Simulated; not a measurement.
# F6PdMnO, a composed functional: a self-consistent calculation at fixed positions

Program: an electronic-structure code (development build), plane waves with its own PAW datasets. The cell is a crystal's, with a point defect. It was generated, and needn't be a real material.

## Input

Lengths are in Å, energies in eV and positions fractional. Keys for the starting density, mixing and convergence are left out.

```yaml
crystal:
  lattice:
    - [5.300364, -0.017218, -0.021186]
    - [-2.665093, 4.538358, 0.008606]
    - [-0.009803, -3.021967, 4.894743]
  atoms:
    - { symbol: F, position: [0.274692, 0.903698, 0.783295] }
    - { symbol: F, position: [0.893478, 0.146057, 0.780726] }
    - { symbol: F, position: [0.657404, 0.534203, 0.784629] }
    - { symbol: F, position: [0.781748, 0.109981, 0.23486] }
    - { symbol: F, position: [0.124413, 0.866428, 0.232818] }
    - { symbol: F, position: [0.340579, 0.477597, 0.233349] }
    - { symbol: Pd, position: [0.024753, 0.019968, 0.038958] }
    - { symbol: Mn, position: [0.493363, 0.988424, 0.499381] }
    - { symbol: O, position: [0.696037, 0.468457, 0.352369] }
kpoints:
  mp_grid: { grid: [4, 5, 4], shift: [0.0, 0.0, 0.5] }
magnetization:
  spin_polarized: false
scf:
  occupations: { method: cold, width: 0.2947 }
  lower_state_search: "off"
hamiltonian:
  pseudopotentials: { kind: paw }
  xc:
    exchange: { pbe: { weight: 1.0, kappa: 0.455, mu: 0.1595 } }
    correlation: pbe
basis:
  ecutwfc: 420
```

## Result

- Free energy: -16148.2226 eV per cell, -1794.2470 eV per atom (its zero depends on the PAW datasets)
- Energy extrapolated to zero smearing: -16148.1701 eV per cell
- Valence electrons: 81
- k-points at the start of the run: 40
- Spin: not polarised

Electrons near each atom are the smooth valence density's integral over a sphere (radii in Å: F 0.96, Pd 1.40, Mn 1.40, O 0.95). The spheres may overlap, only waves up to 11 Å⁻¹ are summed, and the values aren't ionic charges.

| Atom | Electrons |
|---|---|
| F 1 | 6.61 |
| F 2 | 6.59 |
| F 3 | 6.61 |
| F 4 | 6.68 |
| F 5 | 6.69 |
| F 6 | 6.70 |
| Pd 7 | 18.16 |
| Mn 8 | 13.94 |
| O 9 | 5.15 |

Long-wave Fourier components of the smooth valence density, as its integral over the cell times exp(-iG·r), in electrons:

| h k l | d, Å | Re | Im |
|---|---|---|---|
| 0 0 1 | 4.893 | 4.51 | -7.93 |
| 1 -1 0 | 4.387 | 3.60 | -3.88 |
| 1 0 0 | 4.347 | 2.97 | 1.56 |
| 0 1 -1 | 4.329 | 6.55 | -2.47 |
| 1 0 -1 | 3.887 | 28.4 | -0.58 |
| 1 -1 1 | 3.879 | 26.3 | -2.58 |
| 0 1 0 | 3.853 | 25.2 | -2.04 |
| 1 -1 -1 | 2.875 | 18.2 | 5.29 |
| 0 1 -2 | 2.853 | 15.9 | 8.54 |
| 1 0 1 | 2.849 | 18.6 | -6.38 |
| 2 -1 0 | 2.650 | 10.7 | 3.27 |
| 1 -2 1 | 2.631 | 9.49 | -5.27 |
| 1 1 -1 | 2.616 | 5.79 | 5.00 |
| 1 0 -2 | 2.477 | 3.04 | 4.09 |

This state isn't known to be the ground state.
